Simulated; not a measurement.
# NiSi3P4, PBE: a self-consistent calculation at fixed positions

Program: an electronic-structure code (development build), plane waves with its own PAW datasets. The cell is strained, with displaced atoms. It was generated, and needn't be a real material.

## Input

Lengths are in Å, energies in eV and positions fractional. Keys for the starting density, mixing and convergence are left out.

```yaml
crystal:
  lattice:
    - [-0.031393, 5.228407, -0.043957]
    - [5.029524, -0.031393, 0.031914]
    - [2.467058, 2.642593, -5.192577]
  atoms:
    - { symbol: Ni, position: [0.984973, 0.064509, 0.991637] }
    - { symbol: Si, position: [0.50972, 0.508544, 0.007106] }
    - { symbol: P, position: [0.610863, 0.106214, 0.240705] }
    - { symbol: P, position: [0.906079, 0.871709, 0.769064] }
    - { symbol: P, position: [0.133615, 0.605769, 0.226308] }
    - { symbol: P, position: [0.406569, 0.348911, 0.75428] }
    - { symbol: Si, position: [0.280915, 0.747011, 0.496815] }
    - { symbol: Si, position: [0.755533, 0.27679, 0.489736] }
kpoints:
  mp_grid: { grid: [4, 4, 4], shift: [0.0, 0.5, 0.5] }
magnetization:
  spin_polarized: false
scf:
  occupations: { method: fermi_dirac }
  lower_state_search: "off"
hamiltonian:
  pseudopotentials: { kind: paw }
  xc: pbe
basis:
  ecutwfc: 420
```

## Result

- Free energy: -10769.7023 eV per cell, -1346.2128 eV per atom (its zero depends on the PAW datasets)
- Energy extrapolated to zero smearing: -10769.6872 eV per cell
- Valence electrons: 50
- k-points at the start of the run: 32
- Spin: not polarised

Electrons near each atom are the smooth valence density's integral over a sphere (radii in Å: Ni 1.38, Si 1.40, P 1.39). The spheres may overlap, only waves up to 11 Å⁻¹ are summed, and the values aren't ionic charges.

| Atom | Electrons |
|---|---|
| Ni 1 | 18.28 |
| Si 2 | 3.95 |
| P 3 | 5.35 |
| P 4 | 4.86 |
| P 5 | 4.97 |
| P 6 | 5.12 |
| Si 7 | 3.71 |
| Si 8 | 3.83 |

Long-wave Fourier components of the smooth valence density, as its integral over the cell times exp(-iG·r), in electrons:

| h k l | d, Å | Re | Im |
|---|---|---|---|
| 0 0 1 | 5.186 | 15.0 | 0.54 |
| 1 0 1 | 4.700 | 14.1 | 2.79 |
| 1 0 0 | 4.637 | 12.9 | 1.37 |
| 0 1 0 | 4.547 | 12.3 | -6.43 |
| 0 1 1 | 4.503 | 13.2 | -4.58 |
| 1 -1 0 | 3.646 | 11.3 | 6.30 |
| 1 1 1 | 3.603 | 12.8 | -1.49 |
| 1 -1 1 | 3.012 | 16.1 | 14.2 |
| 1 1 2 | 2.962 | 16.7 | -9.85 |
| 1 1 0 | 2.955 | 15.7 | 2.32 |
| 1 -1 -1 | 2.954 | 13.7 | -1.01 |
| 1 0 2 | 2.906 | 11.9 | 3.10 |
| 0 1 -1 | 2.865 | 11.1 | -5.84 |
| 1 0 -1 | 2.862 | 13.0 | 0.40 |

This state isn't known to be the ground state.
